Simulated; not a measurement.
# Nb4Rh4Ge4, r2SCAN: a self-consistent calculation at fixed positions

Program: an electronic-structure code (development build), plane waves with its own PAW datasets. The cell is a known structure type with other elements put in, then strained and with its atoms displaced. It was generated, and needn't be a real material.

## Input

Lengths are in Å, energies in eV and positions fractional. Keys for the starting density, mixing and convergence are left out.

```yaml
crystal:
  lattice:
    - [6.537105, 0.007509, 0.023081]
    - [0.004528, 3.883499, 0.005823]
    - [0.026501, 0.011088, 7.41522]
  atoms:
    - { symbol: Nb, position: [0.96051, 0.269089, 0.67995] }
    - { symbol: Nb, position: [0.527101, 0.726768, 0.172985] }
    - { symbol: Nb, position: [0.481245, 0.238393, 0.818923] }
    - { symbol: Nb, position: [0.021056, 0.761052, 0.320166] }
    - { symbol: Rh, position: [0.352633, 0.254912, 0.435438] }
    - { symbol: Rh, position: [0.143485, 0.785086, 0.93709] }
    - { symbol: Rh, position: [0.863394, 0.25748, 0.066726] }
    - { symbol: Rh, position: [0.640188, 0.769208, 0.569408] }
    - { symbol: Ge, position: [0.750566, 0.241509, 0.378426] }
    - { symbol: Ge, position: [0.760073, 0.737297, 0.873602] }
    - { symbol: Ge, position: [0.239719, 0.212338, 0.135289] }
    - { symbol: Ge, position: [0.274891, 0.735958, 0.612828] }
kpoints:
  mp_grid: { grid: [3, 5, 3], shift: [0.0, 0.5, 0.5] }
magnetization:
  spin_polarized: false
scf:
  occupations: { method: methfessel_paxton, width: 0.0759 }
  lower_state_search: "off"
hamiltonian:
  pseudopotentials: { kind: paw }
  xc: r2scan
basis:
  ecutwfc: 500
```

## Result

- Free energy: -61134.3245 eV per cell, -5094.5270 eV per atom (its zero depends on the PAW datasets)
- Energy extrapolated to zero smearing: -61134.3253 eV per cell
- Valence electrons: 176
- k-points at the start of the run: 23
- Spin: not polarised

Electrons near each atom are the smooth valence density's integral over a sphere (radii in Å: Nb 1.40, Rh 1.40, Ge 1.40). The spheres may overlap, only waves up to 11 Å⁻¹ are summed, and the values aren't ionic charges.

| Atom | Electrons |
|---|---|
| Nb 1 | 11.19 |
| Nb 2 | 11.18 |
| Nb 3 | 11.17 |
| Nb 4 | 11.27 |
| Rh 5 | 16.62 |
| Rh 6 | 16.50 |
| Rh 7 | 16.57 |
| Rh 8 | 16.62 |
| Ge 9 | 13.59 |
| Ge 10 | 13.66 |
| Ge 11 | 13.68 |
| Ge 12 | 13.61 |

Long-wave Fourier components of the smooth valence density, as the integral over the cell of the density times exp(-iG·r), in electrons:

| h k l | d, Å | Re | Im |
|---|---|---|---|
| 0 0 1 | 7.415 | -1.01 | -0.67 |
| 1 0 0 | 6.537 | 0.06 | 1.14 |
| 1 0 1 | 4.921 | 15.2 | -1.94 |
| 1 0 -1 | 4.886 | 20.8 | 3.27 |
| 0 1 0 | 3.884 | 3.62 | -0.16 |
| 0 0 2 | 3.708 | 13.8 | -1.21 |
| 0 1 1 | 3.444 | -18.2 | -0.60 |
| 0 1 -1 | 3.436 | 22.4 | 1.85 |
| 1 1 0 | 3.342 | 1.35 | -5.61 |
| 1 -1 0 | 3.335 | 0.61 | -1.16 |
| 2 0 0 | 3.268 | -22.0 | 3.97 |
| 1 0 2 | 3.235 | -10.2 | 0.40 |
| 1 0 -2 | 3.215 | 10.0 | -4.00 |
| 1 1 1 | 3.054 | 2.42 | -7.52 |

This state isn't known to be the ground state.
